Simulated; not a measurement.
# Sc2I2, a composed functional: a self-consistent calculation at fixed positions

Program: an electronic-structure code (development build), plane waves with its own PAW datasets. The cell is a known structure type with other elements put in, at an estimated volume. It was generated, and needn't be a real material.

## Input

Lengths are in Å, energies in eV and positions fractional. Keys for the starting density, mixing and convergence are left out.

```yaml
crystal:
  lattice:
    - [4.631092, 0.0, 0.0]
    - [2.315546, -6.220288, 0.0]
    - [0.0, 0.0, -4.787087]
  atoms:
    - { symbol: Sc, position: [0.398, 0.204, 0.75] }
    - { symbol: Sc, position: [0.602, 0.796, 0.25] }
    - { symbol: I, position: [0.145, 0.71, 0.75] }
    - { symbol: I, position: [0.855, 0.29, 0.25] }
kpoints:
  mp_grid: { grid: [4, 3, 4], shift: [0.5, 0.5, 0.5] }
magnetization:
  spin_polarized: false
scf:
  occupations: { method: fermi_dirac }
  lower_state_search: "off"
hamiltonian:
  pseudopotentials: { kind: paw }
  xc: { exchange: r2scan, correlation: pbesol }
basis:
  ecutwfc: 500
```

## Result

- Free energy: -19364.8315 eV per cell, -4841.2079 eV per atom (its zero depends on the PAW datasets)
- Energy extrapolated to zero smearing: -19364.7729 eV per cell
- Valence electrons: 56
- k-points at the start of the run: 12
- Spin: not polarised

Electrons near each atom are the smooth valence density's integral over a sphere (radii in Å: Sc 1.40, I 1.40). The spheres may overlap, only waves up to 11 Å⁻¹ are summed, and the values aren't ionic charges.

| Atom | Electrons |
|---|---|
| Sc 1 | 9.30 |
| Sc 2 | 9.30 |
| I 3 | 15.10 |
| I 4 | 15.10 |

Long-wave Fourier components of the smooth valence density, as its integral over the cell times exp(-iG·r), in electrons:

| h k l | d, Å | Re | Im |
|---|---|---|---|
| 0 1 0 | 6.220 | -1.89 | 0.00 |
| 1 0 0 | 4.340 | 2.70 | 0.00 |
| 1 1 0 | 4.340 | 2.70 | 0.00 |
| 0 1 1 | 3.794 | -9.26 | 0.00 |
| 0 1 -1 | 3.794 | 9.26 | 0.00 |
| 1 0 1 | 3.215 | 24.9 | 0.00 |
| 1 0 -1 | 3.215 | -24.9 | 0.00 |
| 1 1 1 | 3.215 | -24.9 | 0.00 |
| 1 1 -1 | 3.215 | 24.9 | 0.00 |
| 0 2 0 | 3.110 | -28.6 | 0.00 |
| 1 2 0 | 3.089 | -14.9 | 0.00 |
| 1 -1 0 | 3.089 | -14.9 | 0.00 |
| 0 2 1 | 2.608 | 14.5 | 0.00 |
| 0 2 -1 | 2.608 | -14.5 | 0.00 |

This state isn't known to be the ground state.
